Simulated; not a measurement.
# Cs3Cl6Sc, a composed functional: a self-consistent calculation at fixed positions

Program: an electronic-structure code (development build), plane waves with its own PAW datasets. The cell is strained, with displaced atoms. It was generated, and needn't be a real material.

## Input

Lengths are in Å, energies in eV and positions fractional. Keys for the starting density, mixing and convergence are left out.

```yaml
crystal:
  lattice:
    - [0.004149, 5.697756, 5.628328]
    - [5.668066, 0.048977, 5.5835]
    - [5.604623, 5.589485, 0.11242]
  atoms:
    - { symbol: Cs, position: [0.242605, 0.244662, 0.249071] }
    - { symbol: Cs, position: [0.73029, 0.772581, 0.768772] }
    - { symbol: Cs, position: [0.511782, 0.495748, 0.484778] }
    - { symbol: Cl, position: [0.226057, 0.767867, 0.749357] }
    - { symbol: Cl, position: [0.757038, 0.249038, 0.749863] }
    - { symbol: Cl, position: [0.780273, 0.243865, 0.208223] }
    - { symbol: Cl, position: [0.247173, 0.762072, 0.221131] }
    - { symbol: Cl, position: [0.75892, 0.762533, 0.2355] }
    - { symbol: Cl, position: [0.242356, 0.271358, 0.744435] }
    - { symbol: Sc, position: [0.975287, 0.010855, 0.981501] }
kpoints:
  mp_grid: { grid: [3, 3, 3], shift: [0.0, 0.0, 0.5] }
magnetization:
  spin_polarized: false
scf:
  occupations: { method: gaussian, width: 0.0206 }
  lower_state_search: "off"
hamiltonian:
  pseudopotentials: { kind: paw }
  xc: { exchange: { rpbe: 0.77, b88: 0.23 }, correlation: lda }
basis:
  ecutwfc: 420
```

## Result

- Free energy: -26031.3369 eV per cell, -2603.1337 eV per atom (its zero depends on the PAW datasets)
- Energy extrapolated to zero smearing: -26031.3369 eV per cell
- Valence electrons: 80
- k-points at the start of the run: 14
- Spin: not polarised

Electrons near each atom are the smooth valence density's integral over a sphere (radii in Å: Cs 1.40, Cl 1.28, Sc 1.40). The spheres may overlap, only waves up to 11 Å⁻¹ are summed, and the values aren't ionic charges.

| Atom | Electrons |
|---|---|
| Cs 1 | 6.69 |
| Cs 2 | 6.69 |
| Cs 3 | 6.87 |
| Cl 4 | 6.25 |
| Cl 5 | 6.29 |
| Cl 6 | 6.27 |
| Cl 7 | 6.25 |
| Cl 8 | 6.28 |
| Cl 9 | 6.27 |
| Sc 10 | 9.21 |

Long-wave Fourier components of the smooth valence density, as its integral over the cell times exp(-iG·r), in electrons:

| h k l | d, Å | Re | Im |
|---|---|---|---|
| 1 1 1 | 6.531 | 2.01 | 1.50 |
| 1 0 0 | 6.524 | 4.85 | 1.69 |
| 0 1 0 | 6.454 | 4.58 | -0.85 |
| 0 0 1 | 6.357 | 6.17 | 0.68 |
| 0 1 1 | 5.634 | 14.9 | 1.60 |
| 1 0 1 | 5.617 | 14.1 | 3.26 |
| 1 1 0 | 5.548 | 14.4 | 0.16 |
| 2 1 1 | 4.004 | 11.2 | 3.87 |
| 1 -1 0 | 3.999 | 11.7 | 3.11 |
| 1 2 1 | 3.977 | 11.6 | 1.85 |
| 1 1 2 | 3.957 | 11.6 | -0.84 |
| 1 0 -1 | 3.929 | 11.9 | 1.84 |
| 0 1 -1 | 3.893 | 11.4 | -0.46 |
| 2 0 1 | 3.417 | 3.54 | 3.23 |

This state isn't known to be the ground state.
